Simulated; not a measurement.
# C4Pd3, r2SCAN: a self-consistent calculation at fixed positions

Program: an electronic-structure code (development build), plane waves with its own PAW datasets. The cell is a known structure type with other elements put in, at an estimated volume. It was generated, and needn't be a real material.

## Input

Lengths are in Å, energies in eV and positions fractional. Keys for the starting density, mixing and convergence are left out.

```yaml
crystal:
  lattice:
    - [-3.04734661, 3.04734661, 3.04734661]
    - [3.04734661, -3.04734661, 3.04734661]
    - [3.04734661, 3.04734661, -3.04734661]
  atoms:
    - { symbol: C, position: [0.5, 0.5, 0.5] }
    - { symbol: C, position: [0.0, 0.0, 0.5] }
    - { symbol: C, position: [0.5, 0.0, 0.0] }
    - { symbol: C, position: [0.0, 0.5, 0.0] }
    - { symbol: Pd, position: [0.0, 0.5, 0.5] }
    - { symbol: Pd, position: [0.5, 0.0, 0.5] }
    - { symbol: Pd, position: [0.5, 0.5, 0.0] }
kpoints:
  mp_grid: { grid: [4, 4, 4], shift: [0.5, 0.5, 0.5] }
magnetization:
  spin_polarized: false
scf:
  occupations: { method: fermi_dirac, width: 0.0412 }
  lower_state_search: "off"
hamiltonian:
  pseudopotentials: { kind: paw }
  xc: r2scan
basis:
  ecutwfc: 500
```

## Result

- Free energy: -21942.7643 eV per cell, -3134.6806 eV per atom (its zero depends on the PAW datasets)
- Energy extrapolated to zero smearing: -21942.7479 eV per cell
- Valence electrons: 70
- k-points at the start of the run: 6
- Spin: not polarised

Electrons near each atom are the smooth valence density's integral over a sphere (radii in Å: C 1.06, Pd 1.40). The spheres may overlap, only waves up to 11 Å⁻¹ are summed, and the values aren't ionic charges.

| Atom | Electrons |
|---|---|
| C 1 | 3.03 |
| C 2 | 3.03 |
| C 3 | 3.03 |
| C 4 | 3.03 |
| Pd 5 | 16.92 |
| Pd 6 | 16.92 |
| Pd 7 | 16.92 |

Long-wave Fourier components of the smooth valence density, as its integral over the cell times exp(-iG·r), in electrons:

| h k l | d, Å | Re | Im |
|---|---|---|---|
| 0 0 1 | 4.310 | -14.3 | 0.00 |
| 0 1 0 | 4.310 | -14.3 | 0.00 |
| 0 1 -1 | 4.310 | -14.3 | 0.00 |
| 1 0 0 | 4.310 | -14.3 | 0.00 |
| 1 0 -1 | 4.310 | -14.3 | 0.00 |
| 1 -1 0 | 4.310 | -14.3 | 0.00 |
| 1 1 -1 | 3.047 | 26.5 | 0.00 |
| 1 -1 1 | 3.047 | 26.5 | 0.00 |
| 1 -1 -1 | 3.047 | 26.5 | 0.00 |
| 0 1 1 | 2.488 | -9.73 | 0.00 |
| 0 1 -2 | 2.488 | -9.73 | 0.00 |
| 0 2 -1 | 2.488 | -9.73 | 0.00 |
| 1 0 1 | 2.488 | -9.73 | 0.00 |
| 1 0 -2 | 2.488 | -9.73 | 0.00 |

This state isn't known to be the ground state.
